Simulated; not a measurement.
# Mn2VGa, HSE06: a self-consistent calculation at fixed positions

Program: an electronic-structure code (development build), plane waves with its own PAW datasets. The cell is strained, with displaced atoms. It was generated, and needn't be a real material.

## Input

Lengths are in Å, energies in eV and positions fractional. Keys for the starting density, mixing and convergence are left out.

```yaml
crystal:
  lattice:
    - [-0.097233, 2.982022, 2.960855]
    - [3.013815, -0.192635, 3.056257]
    - [2.943361, 3.006969, -0.122181]
  atoms:
    - { symbol: Mn, position: [0.257816, 0.243674, 0.232469], spin: -4.5 }
    - { symbol: Mn, position: [0.789744, 0.753655, 0.722549], spin: -4.5 }
    - { symbol: V, position: [0.504125, 0.502508, 0.502078], spin: 2.0 }
    - { symbol: Ga, position: [0.991041, 0.022515, 0.013662] }
kpoints:
  mp_grid: { grid: [3, 3, 3], shift: [0, 0, 0] }
magnetization:
  spin_polarized: true
scf:
  occupations: { method: fermi_dirac }
hamiltonian:
  pseudopotentials: { kind: paw }
  xc: hse06
basis:
  ecutwfc: 420
```

## Result

The hybrid ran on the mesh above. Its free energy and density were then corrected to a 5×5×5 mesh, by adding the change that a PBE run showed between the two meshes.

- Free energy: -14491.3727 eV per cell, -3622.8432 eV per atom (its zero depends on the PAW datasets)
- Valence electrons: 56
- k-points at the start of the run: 14
- Spin: collinear
- Total spin moment of the cell: about -5.0 μB

Electrons near each atom are the smooth valence density's integral over a sphere (radii in Å: Mn 1.40, V 1.40, Ga 1.40). The spheres may overlap, only waves up to 11 Å⁻¹ are summed, and the values aren't ionic charges. The spin moments are the program's own, from other spheres that don't overlap.

| Atom | Electrons | Spin moment, μB |
|---|---|---|
| Mn 1 | 14.44 | -3.69 |
| Mn 2 | 14.45 | -3.75 |
| V 3 | 12.26 | 2.35 |
| Ga 4 | 12.40 | 0.03 |

Long-wave Fourier components of the smooth valence density, as the integral over the cell of the density times exp(-iG·r), in electrons:

| h k l | d, Å | Re | Im |
|---|---|---|---|
| 0 1 0 | 3.671 | 1.21 | -1.26 |
| 0 0 1 | 3.560 | -0.14 | -0.82 |
| 1 0 0 | 3.525 | 2.86 | 0.44 |
| 1 1 1 | 3.377 | -1.74 | -1.15 |
| 1 0 1 | 3.082 | -3.26 | -0.45 |
| 1 1 0 | 3.064 | -2.95 | 1.80 |
| 0 1 1 | 3.024 | -3.29 | -5.46 |
| 0 1 -1 | 2.254 | 30.6 | -2.66 |
| 1 -1 0 | 2.220 | 30.0 | -1.19 |
| 1 0 -1 | 2.165 | 28.8 | -3.63 |
| 1 2 1 | 2.140 | 28.9 | -2.53 |
| 1 1 2 | 2.101 | 28.4 | -0.02 |
| 2 1 1 | 2.099 | 28.3 | -3.59 |
| 1 -1 1 | 1.920 | 1.79 | 0.87 |

This state isn't known to be the ground state. The atoms' spin moments are those before the correction to the finer mesh.
